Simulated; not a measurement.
# La2O2I2, a composed functional: a self-consistent calculation at fixed positions

Program: an electronic-structure code (development build), plane waves with its own PAW datasets. The cell is a slab in vacuum. It was generated, and needn't be a real material.

## Input

Lengths are in Å, energies in eV and positions fractional. Keys for the starting density, mixing and convergence are left out.

```yaml
crystal:
  lattice:
    - [4.21537, 0.0, 0.0]
    - [-0.182651, -8.670101, 0.0]
    - [0.0, 0.0, 19.12015278]
  atoms:
    - { symbol: La, position: [0.005, 0.127808, 0.44975143] }
    - { symbol: La, position: [0.503085, 0.857835, 0.55163564] }
    - { symbol: O, position: [0.02545, 0.987261, 0.55407694] }
    - { symbol: O, position: [0.521029, 0.001579, 0.44926739] }
    - { symbol: I, position: [0.993439, 0.656361, 0.44455712] }
    - { symbol: I, position: [0.517387, 0.326792, 0.55544288] }
kpoints:
  mp_grid: { grid: [4, 2, 1], shift: [0.5, 0.5, 0.0] }
magnetization:
  spin_polarized: false
scf:
  occupations: { method: fermi_dirac, width: 0.0129 }
  lower_state_search: "off"
hamiltonian:
  pseudopotentials: { kind: paw }
  xc: { exchange: pbe, correlation: pbe }
efield:
  axis: 3
  dipole_correction: true
basis:
  ecutwfc: 420
```

## Result

- Free energy: -28669.6112 eV per cell, -4778.2685 eV per atom (its zero depends on the PAW datasets)
- Energy extrapolated to zero smearing: -28669.6112 eV per cell
- Valence electrons: 68
- k-points at the start of the run: 4
- Spin: not polarised

Electrons near each atom are the smooth valence density's integral over a sphere (radii in Å: La 1.40, O 0.95, I 1.40). The spheres may overlap, only waves up to 11 Å⁻¹ are summed, and the values aren't ionic charges.

| Atom | Electrons |
|---|---|
| La 1 | 8.22 |
| La 2 | 8.22 |
| O 3 | 5.62 |
| O 4 | 5.64 |
| I 5 | 15.10 |
| I 6 | 15.10 |

Long-wave Fourier components of the smooth valence density, as its integral over the cell times exp(-iG·r), in electrons:

| h k l | d, Å | Re | Im |
|---|---|---|---|
| 0 0 1 | 19.120 | -63.1 | 0.21 |
| 0 0 2 | 9.560 | 49.8 | -0.34 |
| 0 1 0 | 8.670 | 7.88 | 0.11 |
| 0 1 1 | 7.896 | -2.33 | 0.39 |
| 0 1 -1 | 7.896 | -12.6 | -0.57 |
| 0 1 2 | 6.422 | -2.92 | -0.80 |
| 0 1 -2 | 6.422 | 15.6 | 0.86 |
| 0 0 3 | 6.373 | -31.3 | 0.33 |
| 0 1 3 | 5.135 | 7.02 | 1.00 |
| 0 1 -3 | 5.135 | -16.3 | -0.93 |
| 0 0 4 | 4.780 | 11.9 | -0.19 |
| 0 2 0 | 4.335 | -3.11 | -0.69 |
| 0 2 1 | 4.228 | -8.98 | -0.42 |
| 0 2 -1 | 4.228 | 14.6 | 1.73 |

This state isn't known to be the ground state.
